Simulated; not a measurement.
# Ni9Y2, PBE: a self-consistent calculation at fixed positions

Program: an electronic-structure code (development build), plane waves with its own PAW datasets. The cell is a crystal's, with a point defect. It was generated, and needn't be a real material.

## Input

Lengths are in Å, energies in eV and positions fractional. Keys for the starting density, mixing and convergence are left out.

```yaml
crystal:
  lattice:
    - [4.877072, 0.013859, -0.021006]
    - [-2.443681, 4.204562, 3.975114]
    - [2.409386, -4.230594, 3.981726]
  atoms:
    - { symbol: Ni, position: [0.256222, 0.798694, 0.201814] }
    - { symbol: Ni, position: [0.32732, 0.347131, 0.608242] }
    - { symbol: Ni, position: [0.692707, 0.177026, 0.830703] }
    - { symbol: Ni, position: [0.463825, 0.215483, 0.248943] }
    - { symbol: Ni, position: [0.436864, 0.819235, 0.791319] }
    - { symbol: Ni, position: [0.435218, 0.516079, 0.96855] }
    - { symbol: Ni, position: [0.515746, 0.997223, 0.457887] }
    - { symbol: Ni, position: [0.013349, 0.472829, 0.996992] }
    - { symbol: Ni, position: [0.094576, 0.019957, 0.451548] }
    - { symbol: "Y", position: [0.999074, 0.025441, 0.014003] }
    - { symbol: "Y", position: [0.982364, 0.485259, 0.514757] }
kpoints:
  mp_grid: { grid: [4, 3, 3], shift: [0.0, 0.5, 0.5] }
magnetization:
  spin_polarized: false
scf:
  occupations: { method: fermi_dirac }
  lower_state_search: "off"
hamiltonian:
  pseudopotentials: { kind: paw }
  xc: pbe
basis:
  ecutwfc: 420
```

## Result

- Free energy: -60251.5573 eV per cell, -5477.4143 eV per atom (its zero depends on the PAW datasets)
- Energy extrapolated to zero smearing: -60251.3228 eV per cell
- Valence electrons: 184
- k-points at the start of the run: 19
- Spin: not polarised

Electrons near each atom are the smooth valence density's integral over a sphere (radii in Å: Ni 1.38, Y 1.40). The spheres may overlap, only waves up to 11 Å⁻¹ are summed, and the values aren't ionic charges.

| Atom | Electrons |
|---|---|
| Ni 1 | 18.32 |
| Ni 2 | 18.07 |
| Ni 3 | 18.00 |
| Ni 4 | 18.59 |
| Ni 5 | 17.86 |
| Ni 6 | 18.18 |
| Ni 7 | 17.98 |
| Ni 8 | 18.33 |
| Ni 9 | 18.89 |
| Y 10 | 8.91 |
| Y 11 | 9.05 |

Long-wave Fourier components of the smooth valence density, as its integral over the cell times exp(-iG·r), in electrons:

| h k l | d, Å | Re | Im |
|---|---|---|---|
| 0 0 1 | 5.811 | 5.47 | 2.82 |
| 0 1 0 | 5.774 | 13.5 | -18.9 |
| 1 0 0 | 4.234 | -29.7 | -37.9 |
| 0 1 -1 | 4.224 | -37.1 | 25.3 |
| 1 -1 1 | 4.213 | -47.7 | 18.3 |
| 1 -1 0 | 4.174 | -29.3 | 1.64 |
| 1 0 1 | 4.142 | -14.2 | 0.50 |
| 0 1 1 | 3.978 | -27.4 | -3.18 |
| 1 0 -1 | 2.981 | 18.2 | 17.6 |
| 1 1 0 | 2.960 | 5.58 | 9.19 |
| 1 -2 1 | 2.957 | 4.72 | -31.6 |
| 1 -1 2 | 2.955 | 19.2 | -3.05 |
| 1 -1 -1 | 2.915 | 17.1 | 15.2 |
| 0 0 2 | 2.906 | 17.8 | 15.5 |

This state isn't known to be the ground state.
